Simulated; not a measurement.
# Ni8Hg8, PBE: a self-consistent calculation at fixed positions

Program: an electronic-structure code (development build), plane waves with its own PAW datasets. The cell is disordered. It was generated, and needn't be a real material.

## Input

Lengths are in Å, energies in eV and positions fractional. Keys for the starting density, mixing and convergence are left out.

```yaml
crystal:
  lattice:
    - [5.652399, -0.746266, -0.504257]
    - [0.57927, 7.51094, 1.788235]
    - [-0.265034, -0.364744, 5.885766]
  atoms:
    - { symbol: Ni, position: [0.90003, 0.083502, 0.738439] }
    - { symbol: Ni, position: [0.518816, 0.146732, 0.40224] }
    - { symbol: Ni, position: [0.841402, 0.617201, 0.873442] }
    - { symbol: Ni, position: [0.12135, 0.348742, 0.86329] }
    - { symbol: Ni, position: [0.272949, 0.060926, 0.052444] }
    - { symbol: Ni, position: [0.173089, 0.547398, 0.181553] }
    - { symbol: Ni, position: [0.150632, 0.274589, 0.47122] }
    - { symbol: Ni, position: [0.751313, 0.380774, 0.592585] }
    - { symbol: Hg, position: [0.620612, 0.897737, 0.989442] }
    - { symbol: Hg, position: [0.599133, 0.821358, 0.489673] }
    - { symbol: Hg, position: [0.394286, 0.620295, 0.812303] }
    - { symbol: Hg, position: [0.262053, 0.937685, 0.669632] }
    - { symbol: Hg, position: [0.00133, 0.682636, 0.484257] }
    - { symbol: Hg, position: [0.795952, 0.315818, 0.126124] }
    - { symbol: Hg, position: [0.943327, 0.009693, 0.310682] }
    - { symbol: Hg, position: [0.619039, 0.587018, 0.227523] }
kpoints:
  mp_grid: { grid: [3, 3, 3], shift: [0.0, 0.5, 0.0] }
magnetization:
  spin_polarized: false
scf:
  occupations: { method: fermi_dirac }
  lower_state_search: "off"
hamiltonian:
  pseudopotentials: { kind: paw }
  xc: pbe
basis:
  ecutwfc: 420
```

## Result

- Free energy: -157212.1987 eV per cell, -9825.7624 eV per atom (its zero depends on the PAW datasets)
- Energy extrapolated to zero smearing: -157211.9332 eV per cell
- Valence electrons: 304
- k-points at the start of the run: 14
- Spin: not polarised

Electrons near each atom are the smooth valence density's integral over a sphere (radii in Å: Ni 1.38, Hg 1.40). The spheres may overlap, only waves up to 11 Å⁻¹ are summed, and the values aren't ionic charges.

| Atom | Electrons |
|---|---|
| Ni 1 | 17.68 |
| Ni 2 | 17.66 |
| Ni 3 | 17.78 |
| Ni 4 | 17.64 |
| Ni 5 | 17.55 |
| Ni 6 | 17.64 |
| Ni 7 | 17.56 |
| Ni 8 | 17.54 |
| Hg 9 | 18.98 |
| Hg 10 | 19.05 |
| Hg 11 | 19.03 |
| Hg 12 | 19.09 |
| Hg 13 | 19.03 |
| Hg 14 | 18.89 |
| Hg 15 | 19.06 |
| Hg 16 | 19.13 |

Long-wave Fourier components of the smooth valence density, as its integral over the cell times exp(-iG·r), in electrons:

| h k l | d, Å | Re | Im |
|---|---|---|---|
| 0 1 0 | 7.623 | 0.86 | 0.90 |
| 0 0 1 | 5.782 | -10.7 | 0.94 |
| 1 0 0 | 5.671 | 17.2 | 14.5 |
| 0 1 1 | 5.008 | -24.5 | 5.94 |
| 1 -1 0 | 4.671 | -3.79 | 18.6 |
| 1 1 0 | 4.438 | -20.8 | -37.2 |
| 1 0 -1 | 4.301 | -16.5 | -14.6 |
| 0 1 -1 | 4.289 | -6.23 | 1.61 |
| 1 -1 -1 | 4.031 | 9.92 | 22.2 |
| 1 0 1 | 3.837 | 4.85 | 3.92 |
| 0 2 0 | 3.812 | 18.0 | -21.2 |
| 1 1 1 | 3.527 | 14.3 | -9.87 |
| 1 1 -1 | 3.514 | -29.2 | -17.2 |
| 0 2 1 | 3.445 | 17.8 | -14.8 |

This state isn't known to be the ground state.
